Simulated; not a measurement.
# H4Ca8N4, r2SCAN: a self-consistent calculation at fixed positions

Program: an electronic-structure code (development build), plane waves with its own PAW datasets. The cell is a slab in vacuum. It was generated, and needn't be a real material.

## Input

Lengths are in Å, energies in eV and positions fractional. Keys for the starting density, mixing and convergence are left out.

```yaml
crystal:
  lattice:
    - [7.138895, 0.0, 0.0]
    - [0.149519, -7.120468, 0.0]
    - [0.0, 0.0, 17.463916]
  atoms:
    - { symbol: H, position: [0.37562, 0.64952, 0.216613] }
    - { symbol: H, position: [0.126166, 0.384585, 0.077072] }
    - { symbol: H, position: [0.115614, 0.893731, 0.073273] }
    - { symbol: H, position: [0.869715, 0.643725, 0.218993] }
    - { symbol: Ca, position: [0.360737, 0.1313, 0.076839] }
    - { symbol: Ca, position: [0.10793, 0.899775, 0.221421] }
    - { symbol: Ca, position: [0.624607, 0.891218, 0.210515] }
    - { symbol: Ca, position: [0.382331, 0.63962, 0.070536] }
    - { symbol: Ca, position: [0.616592, 0.407978, 0.219785] }
    - { symbol: Ca, position: [0.881264, 0.632077, 0.072106] }
    - { symbol: Ca, position: [0.867611, 0.126036, 0.07648] }
    - { symbol: Ca, position: [0.112886, 0.391522, 0.214855] }
    - { symbol: "N", position: [0.860739, 0.145193, 0.218537] }
    - { symbol: "N", position: [0.632237, 0.889923, 0.071232] }
    - { symbol: "N", position: [0.615932, 0.38101, 0.072915] }
    - { symbol: "N", position: [0.360226, 0.143641, 0.213851] }
kpoints:
  mp_grid: { grid: [3, 3, 1], shift: [0.0, 0.5, 0.0] }
magnetization:
  spin_polarized: false
scf:
  occupations: { method: methfessel_paxton, width: 0.1667 }
  lower_state_search: "off"
hamiltonian:
  pseudopotentials: { kind: paw }
  xc: r2scan
basis:
  ecutwfc: 500
```

## Result

- Free energy: -16183.6411 eV per cell, -1011.4776 eV per atom (its zero depends on the PAW datasets)
- Energy extrapolated to zero smearing: -16183.6452 eV per cell
- Valence electrons: 104
- k-points at the start of the run: 5
- Spin: not polarised

Electrons near each atom are the smooth valence density's integral over a sphere (radii in Å: H 0.66, Ca 1.40, N 1.02). The spheres may overlap, only waves up to 11 Å⁻¹ are summed, and the values aren't ionic charges.

| Atom | Electrons |
|---|---|
| H 1 | 0.64 |
| H 2 | 0.65 |
| H 3 | 0.64 |
| H 4 | 0.65 |
| Ca 5 | 8.50 |
| Ca 6 | 8.46 |
| Ca 7 | 8.51 |
| Ca 8 | 8.46 |
| Ca 9 | 8.44 |
| Ca 10 | 8.43 |
| Ca 11 | 8.53 |
| Ca 12 | 8.47 |
| N 13 | 4.64 |
| N 14 | 4.65 |
| N 15 | 4.60 |
| N 16 | 4.63 |

Long-wave Fourier components of the smooth valence density, as the integral over the cell of the density times exp(-iG·r), in electrons:

| h k l | d, Å | Re | Im |
|---|---|---|---|
| 0 0 1 | 17.464 | 56.4 | -72.8 |
| 0 0 2 | 8.732 | -15.1 | -58.5 |
| 1 0 0 | 7.137 | -5.06 | 6.64 |
| 0 1 0 | 7.120 | 5.82 | -6.07 |
| 1 0 1 | 6.607 | -2.23 | 6.97 |
| 1 0 -1 | 6.607 | -8.53 | 3.92 |
| 0 1 1 | 6.593 | -4.80 | -6.13 |
| 0 1 -1 | 6.593 | 8.01 | 4.76 |
| 0 0 3 | 5.821 | -18.4 | -7.96 |
| 1 0 2 | 5.526 | 0.13 | 7.20 |
| 1 0 -2 | 5.526 | -9.08 | -1.47 |
| 0 1 2 | 5.518 | -6.70 | 3.40 |
| 0 1 -2 | 5.518 | -1.78 | 9.26 |
| 1 1 0 | 5.095 | -0.10 | -0.55 |

This state isn't known to be the ground state.
